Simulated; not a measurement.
# Si4Ge8, r2SCAN with spin-orbit coupling: a self-consistent calculation at fixed positions

Program: an electronic-structure code (development build), plane waves with its own PAW datasets. The cell is a known structure type with other elements put in, at an estimated volume. It was generated, and needn't be a real material.

## Input

Lengths are in Å, energies in eV and positions fractional. Keys for the starting density, mixing and convergence are left out.

```yaml
crystal:
  lattice:
    - [0.0, 4.977538, 0.0]
    - [0.0, -2.488769, 8.4518]
    - [4.337083, 2.488769, 0.0]
  atoms:
    - { symbol: Si, position: [0.87296, 0.74592, 0.0] }
    - { symbol: Si, position: [0.12704, 0.25408, 0.0] }
    - { symbol: Si, position: [0.37704, 0.75408, 0.5] }
    - { symbol: Si, position: [0.12296, 0.24592, 0.5] }
    - { symbol: Ge, position: [0.58141, 0.16282, 0.0] }
    - { symbol: Ge, position: [0.41859, 0.83718, 0.0] }
    - { symbol: Ge, position: [0.66859, 0.33718, 0.5] }
    - { symbol: Ge, position: [0.83141, 0.66282, 0.5] }
    - { symbol: Ge, position: [0.83537, 0.0, 0.32926] }
    - { symbol: Ge, position: [0.16463, 0.0, 0.67074] }
    - { symbol: Ge, position: [0.41463, 0.5, 0.17074] }
    - { symbol: Ge, position: [0.08537, 0.5, 0.82926] }
kpoints:
  mp_grid: { grid: [4, 2, 4], shift: [0.0, 0.5, 0.5] }
magnetization:
  noncollinear: true
  spin_orbit: true
scf:
  occupations: { method: methfessel_paxton, width: 0.0545 }
hamiltonian:
  pseudopotentials: { kind: paw_fr }
  xc: r2scan
basis:
  ecutwfc: 500
```

## Result

- Free energy: -36947.1529 eV per cell, -3078.9294 eV per atom (its zero depends on the PAW datasets)
- Energy extrapolated to zero smearing: -36947.1524 eV per cell
- Valence electrons: 128
- k-points at the start of the run: 10
- Spin: spinor wavefunctions, with every site's spin moment under 0.01 μB

Electrons near each atom are the smooth valence density's integral over a sphere (radii in Å: Si 1.40, Ge 1.40). The spheres may overlap, only waves up to 11 Å⁻¹ are summed, and the values aren't ionic charges.

| Atom | Electrons |
|---|---|
| Si 1 | 3.83 |
| Si 2 | 3.83 |
| Si 3 | 3.83 |
| Si 4 | 3.83 |
| Ge 5 | 13.08 |
| Ge 6 | 13.08 |
| Ge 7 | 13.08 |
| Ge 8 | 13.08 |
| Ge 9 | 13.10 |
| Ge 10 | 13.09 |
| Ge 11 | 13.10 |
| Ge 12 | 13.09 |

Long-wave Fourier components of the smooth valence density, as its integral over the cell times exp(-iG·r), in electrons:

| h k l | d, Å | Re | Im |
|---|---|---|---|
| 0 0 1 | 4.337 | 0.00 | -0.04 |
| 0 2 0 | 4.226 | 16.2 | 0.00 |
| 1 0 0 | 4.183 | -5.28 | 5.28 |
| 1 0 1 | 4.183 | -5.28 | -5.28 |
| 1 -1 0 | 4.183 | -5.26 | -5.26 |
| 1 -1 1 | 4.183 | -5.26 | 5.26 |
| 0 1 1 | 3.859 | 1.69 | 0.00 |
| 0 1 -1 | 3.859 | 1.69 | 0.00 |
| 1 1 0 | 3.427 | 7.63 | 7.63 |
| 1 1 1 | 3.427 | 7.63 | -7.63 |
| 1 -2 0 | 3.427 | 7.63 | -7.63 |
| 1 -2 1 | 3.427 | 7.63 | 7.63 |
| 1 2 0 | 2.662 | 23.2 | -23.2 |
| 1 2 1 | 2.662 | 23.2 | 23.2 |

This state isn't known to be the ground state.
